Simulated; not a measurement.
# Pb4O4H2I2, PBE: a self-consistent calculation at fixed positions

Program: an electronic-structure code (development build), plane waves with its own PAW datasets. The cell is strained, with displaced atoms. It was generated, and needn't be a real material.

## Input

Lengths are in Å, energies in eV and positions fractional. Keys for the starting density, mixing and convergence are left out.

```yaml
crystal:
  lattice:
    - [-0.084248, 3.940987, -0.00303]
    - [6.795847, -2.111449, -0.036684]
    - [3.37813, -0.06283, -8.692358]
  atoms:
    - { symbol: Pb, position: [0.654194, 0.305716, 0.459193] }
    - { symbol: Pb, position: [0.348819, 0.695739, 0.540269] }
    - { symbol: Pb, position: [0.660958, 0.326894, 0.857838] }
    - { symbol: Pb, position: [0.337995, 0.670704, 0.140997] }
    - { symbol: O, position: [0.745849, 0.493395, 0.609199] }
    - { symbol: O, position: [0.252533, 0.501504, 0.386785] }
    - { symbol: O, position: [0.73209, 0.476244, 0.172139] }
    - { symbol: O, position: [0.26262, 0.520589, 0.827122] }
    - { symbol: H, position: [0.689678, 0.379623, 0.113939] }
    - { symbol: H, position: [0.305295, 0.617872, 0.88351] }
    - { symbol: I, position: [0.489355, 0.988715, 0.764602] }
    - { symbol: I, position: [0.504008, 0.013992, 0.234845] }
kpoints:
  mp_grid: { grid: [5, 3, 2], shift: [0.5, 0.5, 0.0] }
magnetization:
  spin_polarized: false
scf:
  occupations: { method: fermi_dirac }
  lower_state_search: "off"
hamiltonian:
  pseudopotentials: { kind: paw }
  xc: pbe
basis:
  ecutwfc: 420
```

## Result

- Free energy: -64950.0228 eV per cell, -5412.5019 eV per atom (its zero depends on the PAW datasets)
- Energy extrapolated to zero smearing: -64950.0214 eV per cell
- Valence electrons: 116
- k-points at the start of the run: 16
- Spin: not polarised

Electrons near each atom are the smooth valence density's integral over a sphere (radii in Å: Pb 1.40, O 0.95, H 0.66, I 1.40). The spheres may overlap, only waves up to 11 Å⁻¹ are summed, and the values aren't ionic charges.

| Atom | Electrons |
|---|---|
| Pb 1 | 12.10 |
| Pb 2 | 12.06 |
| Pb 3 | 12.15 |
| Pb 4 | 12.15 |
| O 5 | 5.70 |
| O 6 | 5.70 |
| O 7 | 5.84 |
| O 8 | 5.84 |
| H 9 | 1.01 |
| H 10 | 1.03 |
| I 11 | 15.28 |
| I 12 | 15.27 |

Long-wave Fourier components of the smooth valence density, as its integral over the cell times exp(-iG·r), in electrons:

| h k l | d, Å | Re | Im |
|---|---|---|---|
| 0 0 1 | 8.673 | -7.77 | -0.08 |
| 0 1 1 | 6.302 | 12.2 | 0.25 |
| 0 1 0 | 6.277 | -13.2 | -0.61 |
| 0 1 2 | 4.404 | -1.86 | 0.37 |
| 0 1 -1 | 4.378 | 0.38 | -0.17 |
| 0 0 2 | 4.337 | -16.0 | -0.03 |
| 1 -1 0 | 3.801 | -45.0 | -0.63 |
| 1 0 0 | 3.716 | -45.6 | -0.46 |
| 1 -1 -1 | 3.631 | -2.79 | 0.19 |
| 1 0 1 | 3.561 | -2.67 | -0.20 |
| 0 2 1 | 3.375 | -2.99 | -0.56 |
| 1 -1 1 | 3.350 | 5.52 | -0.20 |
| 1 0 -1 | 3.287 | 4.52 | -0.31 |
| 0 2 2 | 3.151 | -47.6 | 0.20 |

This state isn't known to be the ground state.
